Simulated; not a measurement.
# P2Cu2Th, PBE: a self-consistent calculation at fixed positions

Program: an electronic-structure code (development build), plane waves with its own PAW datasets. The cell is a known structure type with other elements put in, then strained and with its atoms displaced. It was generated, and needn't be a real material.

## Input

Lengths are in Å, energies in eV and positions fractional. Keys for the starting density, mixing and convergence are left out.

```yaml
crystal:
  lattice:
    - [0.00671, 4.220499, 0.026255]
    - [4.235172, 0.00671, 0.029892]
    - [2.08422, 2.081351, -5.097647]
  atoms:
    - { symbol: P, position: [0.391265, 0.380692, 0.218627] }
    - { symbol: P, position: [0.607129, 0.606672, 0.801976] }
    - { symbol: Cu, position: [0.759048, 0.26445, 0.498803] }
    - { symbol: Cu, position: [0.279357, 0.76817, 0.470082] }
    - { symbol: Th, position: [0.003411, 0.996861, 0.99669] }
kpoints:
  mp_grid: { grid: [5, 5, 4], shift: [0.5, 0.5, 0.5] }
magnetization:
  spin_polarized: false
scf:
  occupations: { method: fermi_dirac }
  lower_state_search: "off"
hamiltonian:
  pseudopotentials: { kind: paw }
  xc: pbe
basis:
  ecutwfc: 420
```

## Result

- Free energy: -27997.6970 eV per cell, -5599.5394 eV per atom (its zero depends on the PAW datasets)
- Energy extrapolated to zero smearing: -27997.6540 eV per cell
- Valence electrons: 60
- k-points at the start of the run: 50
- Spin: not polarised

Electrons near each atom are the smooth valence density's integral over a sphere (radii in Å: P 1.39, Cu 1.40, Th 1.40). The spheres may overlap, only waves up to 11 Å⁻¹ are summed, and the values aren't ionic charges.

| Atom | Electrons |
|---|---|
| P 1 | 4.84 |
| P 2 | 4.76 |
| Cu 3 | 18.48 |
| Cu 4 | 18.50 |
| Th 5 | 8.47 |

Long-wave Fourier components of the smooth valence density, as its integral over the cell times exp(-iG·r), in electrons:

| h k l | d, Å | Re | Im |
|---|---|---|---|
| 0 0 1 | 5.125 | -24.4 | -3.29 |
| 0 1 0 | 3.934 | 2.11 | -0.07 |
| 1 0 0 | 3.920 | -0.43 | 0.12 |
| 0 1 1 | 3.894 | 3.83 | 0.34 |
| 1 0 1 | 3.885 | 0.56 | 0.28 |
| 1 1 1 | 2.994 | -21.7 | 3.66 |
| 1 -1 0 | 2.985 | -21.9 | 0.25 |
| 0 1 -1 | 2.678 | 1.27 | 0.69 |
| 1 0 -1 | 2.672 | 8.05 | -0.96 |
| 0 1 2 | 2.641 | -1.00 | -0.34 |
| 1 0 2 | 2.639 | 6.84 | 0.18 |
| 1 1 0 | 2.607 | 29.5 | -5.99 |
| 1 -1 1 | 2.581 | 30.1 | 2.05 |
| 1 -1 -1 | 2.578 | 29.8 | -3.23 |

This state isn't known to be the ground state.
